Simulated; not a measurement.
# Rh4Sr2, r2SCAN: a self-consistent calculation at fixed positions

Program: an electronic-structure code (development build), plane waves with its own PAW datasets. The cell is strained, with displaced atoms. It was generated, and needn't be a real material.

## Input

Lengths are in Å, energies in eV and positions fractional. Keys for the starting density, mixing and convergence are left out.

```yaml
crystal:
  lattice:
    - [-0.020528, 3.833841, 3.786193]
    - [3.741189, -0.055806, 3.821471]
    - [3.722794, 3.850724, -0.037411]
  atoms:
    - { symbol: Rh, position: [0.700235, 0.59591, 0.625859] }
    - { symbol: Rh, position: [0.21738, 0.591792, 0.596197] }
    - { symbol: Rh, position: [0.691703, 0.577587, 0.07195] }
    - { symbol: Rh, position: [0.628163, 0.150355, 0.573725] }
    - { symbol: Sr, position: [0.002275, 0.056758, 0.977218] }
    - { symbol: Sr, position: [0.2793, 0.233853, 0.212861] }
kpoints:
  mp_grid: { grid: [4, 4, 4], shift: [0.0, 0.5, 0.5] }
magnetization:
  spin_polarized: false
scf:
  occupations: { method: fermi_dirac }
  lower_state_search: "off"
hamiltonian:
  pseudopotentials: { kind: paw }
  xc: r2scan
basis:
  ecutwfc: 500
```

## Result

- Free energy: -32771.3414 eV per cell, -5461.8902 eV per atom (its zero depends on the PAW datasets)
- Energy extrapolated to zero smearing: -32771.2544 eV per cell
- Valence electrons: 88
- k-points at the start of the run: 32
- Spin: not polarised

Electrons near each atom are the smooth valence density's integral over a sphere (radii in Å: Rh 1.40, Sr 1.40). The spheres may overlap, only waves up to 11 Å⁻¹ are summed, and the values aren't ionic charges.

| Atom | Electrons |
|---|---|
| Rh 1 | 16.46 |
| Rh 2 | 16.47 |
| Rh 3 | 16.54 |
| Rh 4 | 16.50 |
| Sr 5 | 8.35 |
| Sr 6 | 8.24 |

Long-wave Fourier components of the smooth valence density, as the integral over the cell of the density times exp(-iG·r), in electrons:

| h k l | d, Å | Re | Im |
|---|---|---|---|
| 0 1 0 | 4.441 | -19.8 | 1.51 |
| 0 0 1 | 4.413 | -12.6 | 12.0 |
| 1 0 0 | 4.388 | -10.2 | 15.5 |
| 1 1 1 | 4.357 | -9.28 | -18.4 |
| 1 0 1 | 3.869 | 3.97 | 1.44 |
| 1 1 0 | 3.822 | 1.35 | -2.12 |
| 0 1 1 | 3.742 | -2.28 | -4.59 |
| 0 1 -1 | 2.745 | 8.49 | 4.61 |
| 1 -1 0 | 2.704 | 6.05 | -6.51 |
| 2 1 1 | 2.694 | 13.1 | 11.7 |
| 1 1 2 | 2.676 | 8.29 | 3.23 |
| 1 0 -1 | 2.675 | 11.1 | 3.52 |
| 1 2 1 | 2.673 | 5.84 | 5.00 |
| 1 -1 1 | 2.342 | 14.3 | -12.0 |

This state isn't known to be the ground state.
